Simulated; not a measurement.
# Si4Zr4, PBE: a self-consistent calculation at fixed positions

Program: an electronic-structure code (development build), plane waves with its own PAW datasets. The cell is strained, with displaced atoms. It was generated, and needn't be a real material.

## Input

Lengths are in Å, energies in eV and positions fractional. Keys for the starting density, mixing and convergence are left out.

```yaml
crystal:
  lattice:
    - [6.828332, -0.030126, -0.017406]
    - [-0.016334, 3.736306, -0.007765]
    - [-0.013217, -0.010874, 5.338064]
  atoms:
    - { symbol: Si, position: [0.999626, 0.276799, 0.618103] }
    - { symbol: Si, position: [0.509331, 0.756081, 0.117072] }
    - { symbol: Si, position: [0.485346, 0.230728, 0.89368] }
    - { symbol: Si, position: [0.985803, 0.710664, 0.399829] }
    - { symbol: Zr, position: [0.194562, 0.27515, 0.151312] }
    - { symbol: Zr, position: [0.336421, 0.784823, 0.666566] }
    - { symbol: Zr, position: [0.679288, 0.232157, 0.36839] }
    - { symbol: Zr, position: [0.808702, 0.776469, 0.859077] }
kpoints:
  mp_grid: { grid: [3, 5, 4], shift: [0.0, 0.0, 0.5] }
magnetization:
  spin_polarized: false
scf:
  occupations: { method: gaussian, width: 0.0372 }
  lower_state_search: "off"
hamiltonian:
  pseudopotentials: { kind: paw }
  xc: pbe
basis:
  ecutwfc: 420
```

## Result

- Free energy: -19281.2953 eV per cell, -2410.1619 eV per atom (its zero depends on the PAW datasets)
- Energy extrapolated to zero smearing: -19281.2930 eV per cell
- Valence electrons: 64
- k-points at the start of the run: 30
- Spin: not polarised

Electrons near each atom are the smooth valence density's integral over a sphere (radii in Å: Si 1.40, Zr 1.40). The spheres may overlap, only waves up to 11 Å⁻¹ are summed, and the values aren't ionic charges.

| Atom | Electrons |
|---|---|
| Si 1 | 4.11 |
| Si 2 | 4.21 |
| Si 3 | 4.36 |
| Si 4 | 4.07 |
| Zr 5 | 10.22 |
| Zr 6 | 10.34 |
| Zr 7 | 10.28 |
| Zr 8 | 10.25 |

Long-wave Fourier components of the smooth valence density, as its integral over the cell times exp(-iG·r), in electrons:

| h k l | d, Å | Re | Im |
|---|---|---|---|
| 1 0 0 | 6.828 | -2.55 | 0.60 |
| 0 0 1 | 5.338 | 0.31 | 0.97 |
| 1 0 -1 | 4.216 | 1.70 | -0.61 |
| 1 0 1 | 4.195 | 1.05 | -2.14 |
| 0 1 0 | 3.736 | 2.06 | -0.15 |
| 2 0 0 | 3.414 | -11.7 | 1.38 |
| 1 -1 0 | 3.290 | -0.85 | 1.84 |
| 1 1 0 | 3.265 | -3.00 | 0.95 |
| 0 1 -1 | 3.067 | 15.8 | -1.02 |
| 0 1 1 | 3.055 | -16.6 | 3.68 |
| 2 0 -1 | 2.883 | 12.2 | -0.01 |
| 2 0 1 | 2.869 | -15.0 | 1.35 |
| 1 -1 1 | 2.802 | 12.7 | 0.72 |
| 1 -1 -1 | 2.799 | 12.2 | 1.66 |

This state isn't known to be the ground state.
